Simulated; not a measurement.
# OH2, PBE: a self-consistent calculation at fixed positions

Program: an electronic-structure code (development build), plane waves with its own PAW datasets. The system is an isolated atom, molecule or cluster in a periodic box.

## Input

Lengths are in Å, energies in eV and positions fractional. Keys for the starting density, mixing and convergence are left out.

```yaml
crystal:
  lattice:
    - [7.567036, 0.0, 0.0]
    - [0.0, 8.098477, 0.0]
    - [0.0, 0.0, 8.793933]
  atoms:
    - { symbol: O, position: [0.484737195, 0.452927605, 0.482408144] }
    - { symbol: H, position: [0.515262805, 0.479415393, 0.582891548] }
    - { symbol: H, position: [0.511484591, 0.547072395, 0.417108452] }
kpoints:
  mp_grid: { grid: [1, 1, 1], shift: [0.0, 0.0, 0.0] }
magnetization:
  spin_polarized: false
scf:
  occupations: { method: fermi_dirac }
  lower_state_search: "off"
hamiltonian:
  pseudopotentials: { kind: paw }
  xc: pbe
basis:
  ecutwfc: 420
```

## Result

- Free energy: -599.1864 eV per cell, -199.7288 eV per atom (its zero depends on the PAW datasets)
- Energy extrapolated to zero smearing: -599.1864 eV per cell
- Valence electrons: 8
- k-points at the start of the run: 1
- Spin: not polarised

Electrons near each atom are the smooth valence density's integral over a sphere (radii in Å: O 0.95, H 0.66). The spheres may overlap, only waves up to 11 Å⁻¹ are summed, and the values aren't ionic charges.

| Atom | Electrons |
|---|---|
| O 1 | 5.98 |
| H 2 | 1.13 |
| H 3 | 1.03 |

Long-wave Fourier components of the smooth valence density, as its integral over the cell times exp(-iG·r), in electrons:

| h k l | d, Å | Re | Im |
|---|---|---|---|
| 0 0 1 | 8.794 | -7.46 | -0.70 |
| 0 1 0 | 8.098 | -7.26 | -1.73 |
| 1 0 0 | 7.567 | -7.44 | -0.49 |
| 0 1 1 | 5.957 | 6.68 | 2.27 |
| 0 1 -1 | 5.957 | 6.88 | 1.03 |
| 1 0 1 | 5.736 | 6.89 | 1.13 |
| 1 0 -1 | 5.736 | 7.01 | -0.18 |
| 1 1 0 | 5.529 | 6.63 | 2.05 |
| 1 -1 0 | 5.529 | 6.92 | -1.17 |
| 1 1 1 | 4.681 | -6.05 | -2.53 |
| 1 1 -1 | 4.681 | -6.33 | -1.42 |
| 1 -1 1 | 4.681 | -6.50 | 0.50 |
| 1 -1 -1 | 4.681 | -6.44 | 1.71 |
| 0 0 2 | 4.397 | 6.08 | 1.22 |

This state isn't known to be the ground state.
